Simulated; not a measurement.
# AsPt, r2SCAN: a self-consistent calculation at fixed positions

Program: an electronic-structure code (development build), plane waves with its own PAW datasets. The cell is a known structure type with other elements put in, then strained and with its atoms displaced. It was generated, and needn't be a real material.

## Input

Lengths are in Å, energies in eV and positions fractional. Keys for the starting density, mixing and convergence are left out.

```yaml
crystal:
  lattice:
    - [0.039391, 2.576899, 2.63729]
    - [2.678209, 0.01782, 2.658861]
    - [2.68924, 2.609501, 0.006789]
  atoms:
    - { symbol: As, position: [0.013722, 0.981302, 0.960104] }
    - { symbol: Pt, position: [0.490215, 0.511492, 0.445721] }
kpoints:
  mp_grid: { grid: [6, 6, 6], shift: [0.0, 0.0, 0.0] }
magnetization:
  spin_polarized: false
scf:
  occupations: { method: tetrahedron }
  lower_state_search: "off"
hamiltonian:
  pseudopotentials: { kind: paw }
  xc: r2scan
basis:
  ecutwfc: 500
```

## Result

- Free energy: -17401.6478 eV per cell, -8700.8239 eV per atom (its zero depends on the PAW datasets)
- Valence electrons: 33
- k-points at the start of the run: 112
- Spin: not polarised

Electrons near each atom are the smooth valence density's integral over a sphere (radii in Å: As 1.40, Pt 1.40). The spheres may overlap, only waves up to 11 Å⁻¹ are summed, and the values aren't ionic charges.

| Atom | Electrons |
|---|---|
| As 1 | 14.14 |
| Pt 2 | 17.04 |

Long-wave Fourier components of the smooth valence density, as its integral over the cell times exp(-iG·r), in electrons:

| h k l | d, Å | Re | Im |
|---|---|---|---|
| 1 1 1 | 3.062 | -0.76 | -0.79 |
| 0 0 1 | 3.052 | -0.62 | -1.20 |
| 0 1 0 | 3.034 | -0.97 | 2.00 |
| 1 0 0 | 3.001 | -0.91 | -1.55 |
| 0 1 1 | 2.663 | 17.8 | 5.85 |
| 1 1 0 | 2.644 | 18.7 | 0.18 |
| 1 0 1 | 2.584 | 17.4 | 5.14 |
| 1 2 1 | 1.887 | 11.7 | 4.07 |
| 1 1 2 | 1.873 | 10.2 | 6.91 |
| 1 0 -1 | 1.867 | 11.7 | -3.74 |
| 0 1 -1 | 1.853 | 11.6 | -3.11 |
| 2 1 1 | 1.843 | 11.5 | 3.37 |
| 1 -1 0 | 1.837 | 11.8 | -0.58 |
| 1 2 2 | 1.613 | 1.15 | 1.09 |

This state isn't known to be the ground state.
